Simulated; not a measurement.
# Hg2In4Se8, a composed functional: a self-consistent calculation at fixed positions

Program: an electronic-structure code (development build), plane waves with its own PAW datasets. The cell is a known structure type with other elements put in, at an estimated volume. It was generated, and needn't be a real material.

## Input

Lengths are in Å, energies in eV and positions fractional. Keys for the starting density, mixing and convergence are left out.

```yaml
crystal:
  lattice:
    - [0.0, 5.661309, 5.661309]
    - [5.661309, 0.0, 5.661309]
    - [5.661309, 5.661309, 0.0]
  atoms:
    - { symbol: Hg, position: [0.0, 0.0, 0.0] }
    - { symbol: Hg, position: [0.25, 0.25, 0.25] }
    - { symbol: In, position: [0.625, 0.625, 0.625] }
    - { symbol: In, position: [0.125, 0.625, 0.625] }
    - { symbol: In, position: [0.625, 0.625, 0.125] }
    - { symbol: In, position: [0.625, 0.125, 0.625] }
    - { symbol: Se, position: [0.388, 0.388, 0.388] }
    - { symbol: Se, position: [0.414, 0.862, 0.862] }
    - { symbol: Se, position: [0.388, 0.388, 0.836] }
    - { symbol: Se, position: [0.862, 0.414, 0.862] }
    - { symbol: Se, position: [0.836, 0.388, 0.388] }
    - { symbol: Se, position: [0.862, 0.862, 0.862] }
    - { symbol: Se, position: [0.388, 0.836, 0.388] }
    - { symbol: Se, position: [0.862, 0.862, 0.414] }
kpoints:
  mp_grid: { grid: [3, 3, 3], shift: [0.0, 0.0, 0.0] }
magnetization:
  spin_polarized: false
scf:
  occupations: { method: fermi_dirac, width: 0.0118 }
  lower_state_search: "off"
hamiltonian:
  pseudopotentials: { kind: paw }
  xc: { exchange: r2scan, correlation: pbe }
basis:
  ecutwfc: 500
```

## Result

- Free energy: -93927.8104 eV per cell, -6709.1293 eV per atom (its zero depends on the PAW datasets)
- Energy extrapolated to zero smearing: -93927.8104 eV per cell
- Valence electrons: 220
- k-points at the start of the run: 4
- Spin: not polarised

Electrons near each atom are the smooth valence density's integral over a sphere (radii in Å: Hg 1.40, In 1.40, Se 1.40). The spheres may overlap, only waves up to 11 Å⁻¹ are summed, and the values aren't ionic charges.

| Atom | Electrons |
|---|---|
| Hg 1 | 18.52 |
| Hg 2 | 18.52 |
| In 3 | 11.41 |
| In 4 | 11.41 |
| In 5 | 11.41 |
| In 6 | 11.41 |
| Se 7 | 15.13 |
| Se 8 | 15.13 |
| Se 9 | 15.13 |
| Se 10 | 15.13 |
| Se 11 | 15.13 |
| Se 12 | 15.13 |
| Se 13 | 15.13 |
| Se 14 | 15.13 |

Long-wave Fourier components of the smooth valence density, as the integral over the cell of the density times exp(-iG·r), in electrons:

| h k l | d, Å | Re | Im |
|---|---|---|---|
| 0 0 1 | 6.537 | -8.12 | 8.12 |
| 0 1 0 | 6.537 | -8.12 | 8.12 |
| 1 0 0 | 6.537 | -8.12 | 8.12 |
| 1 1 1 | 6.537 | -8.12 | -8.12 |
| 0 1 -1 | 4.003 | 32.7 | 0.00 |
| 1 0 -1 | 4.003 | 32.7 | 0.00 |
| 1 1 2 | 4.003 | 32.7 | 0.00 |
| 1 2 1 | 4.003 | 32.7 | 0.00 |
| 1 -1 0 | 4.003 | 32.7 | 0.00 |
| 2 1 1 | 4.003 | 32.7 | 0.00 |
| 0 1 2 | 3.414 | 22.7 | 22.7 |
| 0 2 1 | 3.414 | 22.7 | 22.7 |
| 1 0 2 | 3.414 | 22.7 | 22.7 |
| 1 1 -1 | 3.414 | 22.7 | -22.7 |

This state isn't known to be the ground state.
